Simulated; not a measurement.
# Cd2Yb4Se7, PBE: a self-consistent calculation at fixed positions

Program: an electronic-structure code (development build), plane waves with its own PAW datasets. The cell is a crystal's, with a point defect. It was generated, and needn't be a real material.

## Input

Lengths are in Å, energies in eV and positions fractional. Keys for the starting density, mixing and convergence are left out.

```yaml
crystal:
  lattice:
    - [-0.197578, 5.719873, 5.791692]
    - [5.771826, -0.247024, 5.841138]
    - [5.652485, 5.649977, -0.127682]
  atoms:
    - { symbol: Cd, position: [0.003303, 0.989125, 0.998162] }
    - { symbol: Cd, position: [0.247659, 0.252779, 0.256274] }
    - { symbol: Yb, position: [0.635095, 0.61208, 0.618394] }
    - { symbol: Yb, position: [0.119919, 0.624718, 0.615202] }
    - { symbol: Yb, position: [0.62779, 0.634143, 0.114292] }
    - { symbol: Yb, position: [0.636453, 0.121119, 0.614427] }
    - { symbol: Se, position: [0.406868, 0.367884, 0.366005] }
    - { symbol: Se, position: [0.388758, 0.87262, 0.873315] }
    - { symbol: Se, position: [0.376312, 0.377483, 0.868682] }
    - { symbol: Se, position: [0.872357, 0.391912, 0.865682] }
    - { symbol: Se, position: [0.849748, 0.869813, 0.886497] }
    - { symbol: Se, position: [0.381358, 0.859148, 0.368557] }
    - { symbol: Se, position: [0.876837, 0.875383, 0.371261] }
kpoints:
  mp_grid: { grid: [3, 3, 3], shift: [0.5, 0.0, 0.0] }
magnetization:
  spin_polarized: false
scf:
  occupations: { method: fermi_dirac }
  lower_state_search: "off"
hamiltonian:
  pseudopotentials: { kind: paw }
  xc: pbe
basis:
  ecutwfc: 420
```

## Result

- Free energy: -109987.6942 eV per cell, -8460.5919 eV per atom (its zero depends on the PAW datasets)
- Energy extrapolated to zero smearing: -109987.3497 eV per cell
- Valence electrons: 248
- k-points at the start of the run: 14
- Spin: not polarised

Electrons near each atom are the smooth valence density's integral over a sphere (radii in Å: Cd 1.40, Yb 1.40, Se 1.40). The spheres may overlap, only waves up to 11 Å⁻¹ are summed, and the values aren't ionic charges.

| Atom | Electrons |
|---|---|
| Cd 1 | 18.79 |
| Cd 2 | 18.68 |
| Yb 3 | 21.95 |
| Yb 4 | 21.94 |
| Yb 5 | 22.04 |
| Yb 6 | 21.98 |
| Se 7 | 15.13 |
| Se 8 | 15.07 |
| Se 9 | 15.04 |
| Se 10 | 15.09 |
| Se 11 | 15.18 |
| Se 12 | 15.05 |
| Se 13 | 15.14 |

Long-wave Fourier components of the smooth valence density, as its integral over the cell times exp(-iG·r), in electrons:

| h k l | d, Å | Re | Im |
|---|---|---|---|
| 0 1 0 | 6.895 | -4.60 | 26.8 |
| 1 0 0 | 6.818 | -25.1 | 9.70 |
| 0 0 1 | 6.706 | -3.30 | 20.9 |
| 1 1 1 | 6.513 | -4.72 | -27.0 |
| 1 1 0 | 5.878 | -2.39 | 15.2 |
| 0 1 1 | 5.804 | 2.46 | -12.0 |
| 1 0 1 | 5.800 | -4.34 | 14.5 |
| 1 -1 0 | 4.220 | 44.7 | -1.57 |
| 0 1 -1 | 4.194 | 18.8 | 7.77 |
| 1 0 -1 | 4.160 | 43.8 | -1.59 |
| 1 2 1 | 4.100 | 18.9 | -4.37 |
| 2 1 1 | 4.066 | 45.7 | -0.74 |
| 1 1 2 | 3.995 | 17.8 | 1.71 |
| 1 -1 1 | 3.582 | 34.5 | -45.5 |

This state isn't known to be the ground state.
